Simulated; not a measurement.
# VMg3F12K4, PBE +U: a self-consistent calculation at fixed positions

Program: an electronic-structure code (development build), plane waves with its own PAW datasets. The cell is a crystal's, with a point defect. It was generated, and needn't be a real material.

## Input

Lengths are in Å, energies in eV and positions fractional. Keys for the starting density, mixing and convergence are left out.

```yaml
crystal:
  lattice:
    - [3.95374227, 3.95374227, 0.0]
    - [-3.95374227, 3.95374227, 0.0]
    - [0.0, 0.0, 7.90748454]
  atoms:
    - { symbol: V, position: [0.0, 0.0, 0.0], spin: 2.0 }
    - { symbol: Mg, position: [0.0, 0.0, 0.5] }
    - { symbol: Mg, position: [0.5, 0.5, 0.0] }
    - { symbol: Mg, position: [0.5, 0.5, 0.5] }
    - { symbol: F, position: [0.25, 0.75, 0.0] }
    - { symbol: F, position: [0.25, 0.75, 0.5] }
    - { symbol: F, position: [0.75, 0.25, 0.0] }
    - { symbol: F, position: [0.75, 0.25, 0.5] }
    - { symbol: F, position: [0.25, 0.25, 0.0] }
    - { symbol: F, position: [0.25, 0.25, 0.5] }
    - { symbol: F, position: [0.75, 0.75, 0.0] }
    - { symbol: F, position: [0.75, 0.75, 0.5] }
    - { symbol: F, position: [0.0, 0.0, 0.25] }
    - { symbol: F, position: [0.0, 0.0, 0.75] }
    - { symbol: F, position: [0.5, 0.5, 0.25] }
    - { symbol: F, position: [0.5, 0.5, 0.75] }
    - { symbol: K, position: [0.5, 0.0, 0.25] }
    - { symbol: K, position: [0.5, 0.0, 0.75] }
    - { symbol: K, position: [0.0, 0.5, 0.25] }
    - { symbol: K, position: [0.0, 0.5, 0.75] }
kpoints:
  mp_grid: { grid: [3, 3, 3], shift: [0.0, 0.0, 0.5] }
magnetization:
  spin_polarized: true
scf:
  occupations: { method: fermi_dirac }
hamiltonian:
  pseudopotentials: { kind: paw }
  xc: pbe
  hubbard:
    projectors: all-electron-ortho-atomic
    sites: [{ species: V, l: d, u_eff: 4.49 }]
basis:
  ecutwfc: 420
total_charge: 1
```

## Result

- Free energy: -24569.5959 eV per cell, -1228.4798 eV per atom (its zero depends on the PAW datasets)
- Energy extrapolated to zero smearing: -24569.5959 eV per cell
- Valence electrons: 162
- k-points at the start of the run: 14 (the crystal's symmetry wasn't imposed)
- Spin: collinear
- Total spin moment of the cell: about 1.9 μB

Electrons near each atom are the smooth valence density's integral over a sphere (radii in Å: V 1.40, Mg 1.40, F 0.96, K 1.40). The spheres may overlap, only waves up to 11 Å⁻¹ are summed, and the values aren't ionic charges. The spin moments are the program's own, from other spheres that don't overlap.

| Atom | Electrons | Spin moment, μB |
|---|---|---|
| V 1 | 12.54 | 1.56 |
| Mg 2 | 9.98 | 0.00 |
| Mg 3 | 9.96 | 0.00 |
| Mg 4 | 9.99 | 0.00 |
| F 5 | 6.76 | 0.01 |
| F 6 | 6.76 | 0.00 |
| F 7 | 6.76 | 0.01 |
| F 8 | 6.76 | 0.00 |
| F 9 | 6.76 | 0.01 |
| F 10 | 6.76 | 0.00 |
| F 11 | 6.76 | 0.01 |
| F 12 | 6.76 | 0.00 |
| F 13 | 6.76 | 0.00 |
| F 14 | 6.76 | 0.00 |
| F 15 | 6.76 | 0.00 |
| F 16 | 6.76 | 0.00 |
| K 17 | 7.87 | 0.00 |
| K 18 | 7.87 | 0.00 |
| K 19 | 7.86 | 0.00 |
| K 20 | 7.86 | 0.00 |

Eigenvalues of the Hubbard occupation matrices (spin up; spin down):

- V 1 3d: 0.10 0.19 0.20 0.99 0.99; 0.06 0.06 0.08 0.16 0.17

Long-wave Fourier components of the smooth valence density, as its integral over the cell times exp(-iG·r), in electrons:

| h k l | d, Å | Re | Im |
|---|---|---|---|
| 0 0 1 | 7.907 | 2.29 | 0.00 |
| 1 0 0 | 5.591 | 2.09 | 0.00 |
| 0 1 0 | 5.591 | 2.06 | 0.00 |
| 1 0 1 | 4.565 | 1.92 | 0.00 |
| 1 0 -1 | 4.565 | 1.95 | 0.00 |
| 0 1 1 | 4.565 | 1.91 | 0.00 |
| 0 1 -1 | 4.565 | 1.92 | 0.00 |
| 1 -1 0 | 3.954 | 32.8 | 0.00 |
| 0 0 2 | 3.954 | 32.8 | 0.00 |
| 1 1 0 | 3.954 | 32.8 | 0.00 |
| 1 -1 1 | 3.536 | 1.40 | 0.00 |
| 1 -1 -1 | 3.536 | 1.45 | 0.00 |
| 1 1 1 | 3.536 | 1.40 | 0.00 |
| 1 1 -1 | 3.536 | 1.45 | 0.00 |

This state isn't known to be the ground state.
